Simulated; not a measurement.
# Ti2MnBa3O9, LDA: a self-consistent calculation at fixed positions

Program: an electronic-structure code (development build), plane waves with its own PAW datasets. The cell is disordered. It was generated, and needn't be a real material.

## Input

Lengths are in Å, energies in eV and positions fractional. Keys for the starting density, mixing and convergence are left out.

```yaml
crystal:
  lattice:
    - [7.279368, 0.944281, -0.069982]
    - [-0.739513, 5.210392, 0.602522]
    - [-0.379609, 0.023442, 5.653557]
  atoms:
    - { symbol: Ti, position: [0.30879, 0.932899, 0.877261] }
    - { symbol: Ti, position: [0.915244, 0.466384, 0.041993] }
    - { symbol: Mn, position: [0.30761, 0.417663, 0.673988] }
    - { symbol: Ba, position: [0.550558, 0.722157, 0.339088] }
    - { symbol: Ba, position: [0.743119, 0.993042, 0.826214] }
    - { symbol: Ba, position: [0.042509, 0.815132, 0.431754] }
    - { symbol: O, position: [0.739625, 0.475154, 0.692319] }
    - { symbol: O, position: [0.068524, 0.30327, 0.382761] }
    - { symbol: O, position: [0.500316, 0.22285, 0.429599] }
    - { symbol: O, position: [0.913096, 0.345651, 0.574458] }
    - { symbol: O, position: [0.627702, 0.32458, 0.075587] }
    - { symbol: O, position: [0.758837, 0.301478, 0.35114] }
    - { symbol: O, position: [0.419271, 0.225669, 0.145354] }
    - { symbol: O, position: [0.065354, 0.251925, 0.801725] }
    - { symbol: O, position: [0.137745, 0.175108, 0.1161] }
kpoints:
  mp_grid: { grid: [3, 4, 3], shift: [0.0, 0.5, 0.5] }
magnetization:
  spin_polarized: false
scf:
  occupations: { method: fermi_dirac }
  lower_state_search: "off"
hamiltonian:
  pseudopotentials: { kind: paw }
  xc: lda
basis:
  ecutwfc: 420
```

## Result

- Free energy: -31056.2574 eV per cell, -2070.4172 eV per atom (its zero depends on the PAW datasets)
- Energy extrapolated to zero smearing: -31056.0266 eV per cell
- Valence electrons: 123
- k-points at the start of the run: 18
- Spin: not polarised

Electrons near each atom are the smooth valence density's integral over a sphere (radii in Å: Ti 1.40, Mn 1.40, Ba 1.40, O 0.95). The spheres may overlap, only waves up to 11 Å⁻¹ are summed, and the values aren't ionic charges.

| Atom | Electrons |
|---|---|
| Ti 1 | 10.65 |
| Ti 2 | 10.89 |
| Mn 3 | 14.19 |
| Ba 4 | 7.48 |
| Ba 5 | 7.51 |
| Ba 6 | 7.50 |
| O 7 | 5.55 |
| O 8 | 5.54 |
| O 9 | 5.45 |
| O 10 | 5.61 |
| O 11 | 5.52 |
| O 12 | 5.50 |
| O 13 | 5.40 |
| O 14 | 5.54 |
| O 15 | 5.48 |

Long-wave Fourier components of the smooth valence density, as its integral over the cell times exp(-iG·r), in electrons:

| h k l | d, Å | Re | Im |
|---|---|---|---|
| 1 0 0 | 7.320 | 4.45 | -2.54 |
| 0 0 1 | 5.605 | -1.09 | 5.48 |
| 0 1 0 | 5.254 | -14.1 | -32.7 |
| 1 0 -1 | 4.619 | -8.61 | -2.27 |
| 1 0 1 | 4.298 | 9.36 | 0.82 |
| 1 -1 0 | 4.275 | -5.37 | -4.57 |
| 1 1 0 | 4.261 | -6.78 | -13.1 |
| 0 1 1 | 4.100 | 6.85 | -2.69 |
| 1 -1 -1 | 3.668 | 4.20 | -12.0 |
| 2 0 0 | 3.660 | -2.21 | 6.15 |
| 0 1 -1 | 3.612 | 11.4 | 2.31 |
| 1 1 1 | 3.493 | -8.58 | -11.9 |
| 1 1 -1 | 3.300 | -3.81 | -9.64 |
| 1 -1 1 | 3.182 | -15.7 | -5.59 |

This state isn't known to be the ground state.
